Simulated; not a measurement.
# CsHgN3O6, r2SCAN: a self-consistent calculation at fixed positions

Program: an electronic-structure code (development build), plane waves with its own PAW datasets. The cell is disordered. It was generated, and needn't be a real material.

## Input

Lengths are in Å, energies in eV and positions fractional. Keys for the starting density, mixing and convergence are left out.

```yaml
crystal:
  lattice:
    - [6.546209, 0.148606, 0.480512]
    - [0.347978, 4.830751, 1.025863]
    - [-0.179983, 0.125517, 5.584208]
  atoms:
    - { symbol: Cs, position: [0.889659, 0.530448, 0.948002] }
    - { symbol: Hg, position: [0.254602, 0.040628, 0.703267] }
    - { symbol: "N", position: [0.041906, 0.928119, 0.296988] }
    - { symbol: "N", position: [0.608122, 0.116307, 0.77068] }
    - { symbol: "N", position: [0.915996, 0.18343, 0.515985] }
    - { symbol: O, position: [0.641892, 0.404345, 0.461858] }
    - { symbol: O, position: [0.506524, 0.083405, 0.369986] }
    - { symbol: O, position: [0.758378, 0.826808, 0.394715] }
    - { symbol: O, position: [0.205547, 0.466684, 0.386557] }
    - { symbol: O, position: [0.414656, 0.427295, 0.130924] }
    - { symbol: O, position: [0.406071, 0.646418, 0.544718] }
kpoints:
  mp_grid: { grid: [3, 4, 4], shift: [0.0, 0.5, 0.0] }
magnetization:
  spin_polarized: false
scf:
  occupations: { method: fermi_dirac }
  lower_state_search: "off"
hamiltonian:
  pseudopotentials: { kind: paw }
  xc: r2scan
basis:
  ecutwfc: 500
```

## Result

- Free energy: -24040.7831 eV per cell, -2185.5257 eV per atom (its zero depends on the PAW datasets)
- Energy extrapolated to zero smearing: -24040.6310 eV per cell
- Valence electrons: 80
- k-points at the start of the run: 24
- Spin: not polarised

Electrons near each atom are the smooth valence density's integral over a sphere (radii in Å: Cs 1.40, Hg 1.40, N 1.02, O 0.95). The spheres may overlap, only waves up to 11 Å⁻¹ are summed, and the values aren't ionic charges.

| Atom | Electrons |
|---|---|
| Cs 1 | 6.69 |
| Hg 2 | 18.36 |
| N 3 | 4.13 |
| N 4 | 4.15 |
| N 5 | 4.19 |
| O 6 | 5.17 |
| O 7 | 5.18 |
| O 8 | 5.20 |
| O 9 | 5.20 |
| O 10 | 5.17 |
| O 11 | 5.22 |

Long-wave Fourier components of the smooth valence density, as its integral over the cell times exp(-iG·r), in electrons:

| h k l | d, Å | Re | Im |
|---|---|---|---|
| 1 0 0 | 6.527 | -7.21 | -10.6 |
| 0 0 1 | 5.442 | -22.9 | 4.19 |
| 0 1 0 | 4.797 | 8.37 | -7.90 |
| 1 0 1 | 4.217 | 15.0 | 2.58 |
| 1 0 -1 | 4.144 | -4.87 | 2.92 |
| 0 1 1 | 4.080 | -3.31 | 15.2 |
| 1 1 0 | 4.066 | -0.73 | -3.77 |
| 1 -1 0 | 3.692 | 4.57 | -11.1 |
| 1 1 1 | 3.624 | 14.4 | -0.21 |
| 1 -1 -1 | 3.315 | -13.2 | 1.58 |
| 2 0 0 | 3.263 | -8.22 | 3.74 |
| 0 1 -1 | 3.256 | -10.6 | -12.2 |
| 1 1 -1 | 2.983 | -21.8 | 5.78 |
| 1 -1 1 | 2.848 | 9.16 | -9.48 |

This state isn't known to be the ground state.
